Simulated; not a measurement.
# Rb3Br6Ce, PBE: a self-consistent calculation at fixed positions

Program: an electronic-structure code (development build), plane waves with its own PAW datasets. The cell is a known structure type with other elements put in, at an estimated volume. It was generated, and needn't be a real material.

## Input

Lengths are in Å, energies in eV and positions fractional. Keys for the starting density, mixing and convergence are left out.

```yaml
crystal:
  lattice:
    - [0.0, 5.570023, 5.570023]
    - [5.570023, 0.0, 5.570023]
    - [5.570023, 5.570023, 0.0]
  atoms:
    - { symbol: Rb, position: [0.25, 0.25, 0.25] }
    - { symbol: Rb, position: [0.75, 0.75, 0.75] }
    - { symbol: Rb, position: [0.5, 0.5, 0.5] }
    - { symbol: Br, position: [0.2299, 0.7701, 0.7701] }
    - { symbol: Br, position: [0.7701, 0.2299, 0.7701] }
    - { symbol: Br, position: [0.7701, 0.2299, 0.2299] }
    - { symbol: Br, position: [0.2299, 0.7701, 0.2299] }
    - { symbol: Br, position: [0.7701, 0.7701, 0.2299] }
    - { symbol: Br, position: [0.2299, 0.2299, 0.7701] }
    - { symbol: Ce, position: [0.0, 0.0, 0.0] }
kpoints:
  mp_grid: { grid: [3, 3, 3], shift: [0.0, 0.0, 0.0] }
magnetization:
  spin_polarized: false
scf:
  occupations: { method: fermi_dirac, width: 0.014 }
  lower_state_search: "off"
hamiltonian:
  pseudopotentials: { kind: paw }
  xc: pbe
basis:
  ecutwfc: 420
```

## Result

- Free energy: -33090.4768 eV per cell, -3309.0477 eV per atom (its zero depends on the PAW datasets)
- Energy extrapolated to zero smearing: -33090.4681 eV per cell
- Valence electrons: 81
- k-points at the start of the run: 4
- Spin: not polarised

Electrons near each atom are the smooth valence density's integral over a sphere (radii in Å: Rb 1.40, Br 1.40, Ce 1.40). The spheres may overlap, only waves up to 11 Å⁻¹ are summed, and the values aren't ionic charges.

| Atom | Electrons |
|---|---|
| Rb 1 | 7.42 |
| Rb 2 | 7.42 |
| Rb 3 | 7.58 |
| Br 4 | 6.24 |
| Br 5 | 6.24 |
| Br 6 | 6.24 |
| Br 7 | 6.24 |
| Br 8 | 6.24 |
| Br 9 | 6.24 |
| Ce 10 | 9.86 |

Long-wave Fourier components of the smooth valence density, as its integral over the cell times exp(-iG·r), in electrons:

| h k l | d, Å | Re | Im |
|---|---|---|---|
| 0 0 1 | 6.432 | 6.55 | 0.00 |
| 0 1 0 | 6.432 | 6.55 | 0.00 |
| 1 0 0 | 6.432 | 6.55 | 0.00 |
| 1 1 1 | 6.432 | 6.55 | 0.00 |
| 0 1 1 | 5.570 | 13.5 | 0.00 |
| 1 0 1 | 5.570 | 13.5 | 0.00 |
| 1 1 0 | 5.570 | 13.5 | 0.00 |
| 0 1 -1 | 3.939 | 15.2 | 0.00 |
| 1 0 -1 | 3.939 | 15.2 | 0.00 |
| 1 1 2 | 3.939 | 15.2 | 0.00 |
| 1 2 1 | 3.939 | 15.2 | 0.00 |
| 1 -1 0 | 3.939 | 15.2 | 0.00 |
| 2 1 1 | 3.939 | 15.2 | 0.00 |
| 0 1 2 | 3.359 | -0.10 | 0.00 |

This state isn't known to be the ground state.
